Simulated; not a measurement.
# Sr2ZnN2, PBE: a self-consistent calculation at fixed positions

Program: an electronic-structure code (development build), plane waves with its own PAW datasets. The cell is strained, with displaced atoms. It was generated, and needn't be a real material.

## Input

Lengths are in Å, energies in eV and positions fractional. Keys for the starting density, mixing and convergence are left out.

```yaml
crystal:
  lattice:
    - [-0.02734, 3.837016, -0.095874]
    - [3.948688, -0.02734, -0.011955]
    - [1.980722, 2.06561, -6.665603]
  atoms:
    - { symbol: Sr, position: [0.352975, 0.318276, 0.302535] }
    - { symbol: Sr, position: [0.659484, 0.64807, 0.67921] }
    - { symbol: Zn, position: [0.975942, 0.014468, 0.995045] }
    - { symbol: "N", position: [0.149941, 0.145628, 0.706041] }
    - { symbol: "N", position: [0.860935, 0.879054, 0.29776] }
kpoints:
  mp_grid: { grid: [5, 5, 3], shift: [0.5, 0.0, 0.0] }
magnetization:
  spin_polarized: false
scf:
  occupations: { method: fermi_dirac, width: 0.0372 }
  lower_state_search: "off"
hamiltonian:
  pseudopotentials: { kind: paw }
  xc: pbe
basis:
  ecutwfc: 420
```

## Result

- Free energy: -11177.9236 eV per cell, -2235.5847 eV per atom (its zero depends on the PAW datasets)
- Energy extrapolated to zero smearing: -11177.9236 eV per cell
- Valence electrons: 42
- k-points at the start of the run: 38
- Spin: not polarised

Electrons near each atom are the smooth valence density's integral over a sphere (radii in Å: Sr 1.40, Zn 1.40, N 1.02). The spheres may overlap, only waves up to 11 Å⁻¹ are summed, and the values aren't ionic charges.

| Atom | Electrons |
|---|---|
| Sr 1 | 8.10 |
| Sr 2 | 8.09 |
| Zn 3 | 11.56 |
| N 4 | 4.68 |
| N 5 | 4.67 |

Long-wave Fourier components of the smooth valence density, as the integral over the cell of the density times exp(-iG·r), in electrons:

| h k l | d, Å | Re | Im |
|---|---|---|---|
| 0 0 1 | 6.606 | 1.96 | 0.01 |
| 0 1 1 | 3.790 | 6.69 | -2.12 |
| 0 1 0 | 3.776 | 8.93 | -1.90 |
| 1 0 1 | 3.731 | 7.64 | 1.35 |
| 1 0 0 | 3.634 | 7.63 | 1.49 |
| 0 0 2 | 3.303 | -5.24 | -0.13 |
| 1 0 2 | 2.965 | 10.7 | 2.83 |
| 0 1 2 | 2.949 | 10.3 | 2.36 |
| 0 1 -1 | 2.930 | 11.1 | -0.18 |
| 1 0 -1 | 2.823 | 10.4 | 0.29 |
| 1 -1 0 | 2.770 | 22.4 | 1.02 |
| 1 1 1 | 2.731 | 22.3 | 0.94 |
| 1 -1 1 | 2.583 | 2.67 | 2.31 |
| 1 1 2 | 2.560 | 2.70 | 0.78 |

This state isn't known to be the ground state.
